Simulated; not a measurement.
# W2OsSc6, a composed functional: a self-consistent calculation at fixed positions

Program: an electronic-structure code (development build), plane waves with its own PAW datasets. The cell is a known structure type with other elements put in, at an estimated volume. It was generated, and needn't be a real material.

## Input

Lengths are in Å, energies in eV and positions fractional. Keys for the starting density, mixing and convergence are left out.

```yaml
crystal:
  lattice:
    - [7.111015, 0.0, 0.0]
    - [-3.555508, 6.158324, 0.0]
    - [0.0, 0.0, 3.602591]
  atoms:
    - { symbol: W, position: [0.3333, 0.6667, 0.0] }
    - { symbol: W, position: [0.6667, 0.3333, 0.0] }
    - { symbol: Os, position: [0.0, 0.0, 0.5] }
    - { symbol: Sc, position: [0.6126, 0.0, 0.5] }
    - { symbol: Sc, position: [0.3874, 0.3874, 0.5] }
    - { symbol: Sc, position: [0.0, 0.6126, 0.5] }
    - { symbol: Sc, position: [0.2386, 0.0, 0.0] }
    - { symbol: Sc, position: [0.7614, 0.7614, 0.0] }
    - { symbol: Sc, position: [0.0, 0.2386, 0.0] }
kpoints:
  mp_grid: { grid: [3, 3, 5], shift: [0.0, 0.0, 0.5] }
magnetization:
  spin_polarized: false
scf:
  occupations: { method: fermi_dirac }
  lower_state_search: "off"
hamiltonian:
  pseudopotentials: { kind: paw }
  xc: { exchange: { pbe: 0.8, b88: 0.2 }, correlation: lyp }
basis:
  ecutwfc: 420
```

## Result

- Free energy: -44960.6562 eV per cell, -4995.6285 eV per atom (its zero depends on the PAW datasets)
- Energy extrapolated to zero smearing: -44960.5267 eV per cell
- Valence electrons: 110
- k-points at the start of the run: 12
- Spin: not polarised

Electrons near each atom are the smooth valence density's integral over a sphere (radii in Å: W 1.40, Os 1.40, Sc 1.40). The spheres may overlap, only waves up to 11 Å⁻¹ are summed, and the values aren't ionic charges.

| Atom | Electrons |
|---|---|
| W 1 | 12.59 |
| W 2 | 12.59 |
| Os 3 | 15.58 |
| Sc 4 | 9.88 |
| Sc 5 | 9.87 |
| Sc 6 | 9.88 |
| Sc 7 | 10.21 |
| Sc 8 | 10.21 |
| Sc 9 | 10.21 |

Long-wave Fourier components of the smooth valence density, as its integral over the cell times exp(-iG·r), in electrons:

| h k l | d, Å | Re | Im |
|---|---|---|---|
| 0 1 0 | 6.158 | 7.87 | 0.00 |
| 1 0 0 | 6.158 | 7.87 | 0.00 |
| 1 -1 0 | 6.158 | 7.85 | 0.00 |
| 0 0 1 | 3.603 | 7.03 | 0.00 |
| 1 1 0 | 3.555 | 12.2 | 3.16 |
| 1 -2 0 | 3.555 | 12.2 | 3.16 |
| 2 -1 0 | 3.555 | 12.2 | -3.16 |
| 0 1 1 | 3.110 | -6.24 | 0.00 |
| 0 1 -1 | 3.110 | -6.24 | 0.00 |
| 1 0 1 | 3.110 | -6.24 | 0.00 |
| 1 0 -1 | 3.110 | -6.24 | 0.00 |
| 1 -1 1 | 3.110 | -6.25 | 0.00 |
| 1 -1 -1 | 3.110 | -6.25 | 0.00 |
| 0 2 0 | 3.079 | 3.96 | 0.00 |

This state isn't known to be the ground state.
